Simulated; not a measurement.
# SrBi2O6, PBE: a self-consistent calculation at fixed positions

Program: an electronic-structure code (development build), plane waves with its own PAW datasets. The cell is strained, with displaced atoms. It was generated, and needn't be a real material.

## Input

Lengths are in Å, energies in eV and positions fractional. Keys for the starting density, mixing and convergence are left out.

```yaml
crystal:
  lattice:
    - [2.747032, 4.78944, 0.012736]
    - [-2.717546, 4.772416, 0.023058]
    - [-0.009949, 0.019917, 5.313342]
  atoms:
    - { symbol: Sr, position: [0.997081, 0.014573, 0.987266] }
    - { symbol: Bi, position: [0.381924, 0.323171, 0.489101] }
    - { symbol: Bi, position: [0.660974, 0.639539, 0.512467] }
    - { symbol: O, position: [0.645497, 0.346367, 0.257855] }
    - { symbol: O, position: [0.008457, 0.604177, 0.290236] }
    - { symbol: O, position: [0.3782, 0.995869, 0.291847] }
    - { symbol: O, position: [0.008064, 0.356916, 0.713885] }
    - { symbol: O, position: [0.382667, 0.617567, 0.729617] }
    - { symbol: O, position: [0.615027, 0.017056, 0.761565] }
kpoints:
  mp_grid: { grid: [4, 4, 4], shift: [0.5, 0.5, 0.0] }
magnetization:
  spin_polarized: false
scf:
  occupations: { method: fermi_dirac }
  lower_state_search: "off"
hamiltonian:
  pseudopotentials: { kind: paw }
  xc: pbe
basis:
  ecutwfc: 420
```

## Result

- Free energy: -31737.5237 eV per cell, -3526.3915 eV per atom (its zero depends on the PAW datasets)
- Energy extrapolated to zero smearing: -31737.5234 eV per cell
- Valence electrons: 76
- k-points at the start of the run: 32
- Spin: not polarised

Electrons near each atom are the smooth valence density's integral over a sphere (radii in Å: Sr 1.40, Bi 1.40, O 0.95). The spheres may overlap, only waves up to 11 Å⁻¹ are summed, and the values aren't ionic charges.

| Atom | Electrons |
|---|---|
| Sr 1 | 8.09 |
| Bi 2 | 13.32 |
| Bi 3 | 13.22 |
| O 4 | 5.74 |
| O 5 | 5.62 |
| O 6 | 5.64 |
| O 7 | 5.66 |
| O 8 | 5.73 |
| O 9 | 5.61 |

Long-wave Fourier components of the smooth valence density, as its integral over the cell times exp(-iG·r), in electrons:

| h k l | d, Å | Re | Im |
|---|---|---|---|
| 0 0 1 | 5.313 | -20.4 | 0.91 |
| 1 1 0 | 4.781 | -4.04 | -0.53 |
| 1 0 0 | 4.757 | -11.4 | 1.94 |
| 0 1 0 | 4.732 | -8.90 | -4.25 |
| 1 1 1 | 3.567 | 13.6 | 1.54 |
| 0 1 1 | 3.546 | 15.6 | 0.84 |
| 1 0 1 | 3.545 | 15.4 | -0.26 |
| 1 0 -1 | 3.543 | 16.3 | 0.36 |
| 1 1 -1 | 3.541 | 11.0 | -0.12 |
| 0 1 -1 | 3.521 | 17.5 | 0.07 |
| 2 1 0 | 2.761 | 5.32 | -1.98 |
| 1 2 0 | 2.746 | 7.02 | 0.26 |
| 1 -1 0 | 2.732 | 4.31 | -2.23 |
| 0 0 2 | 2.657 | -5.42 | 2.69 |

This state isn't known to be the ground state.
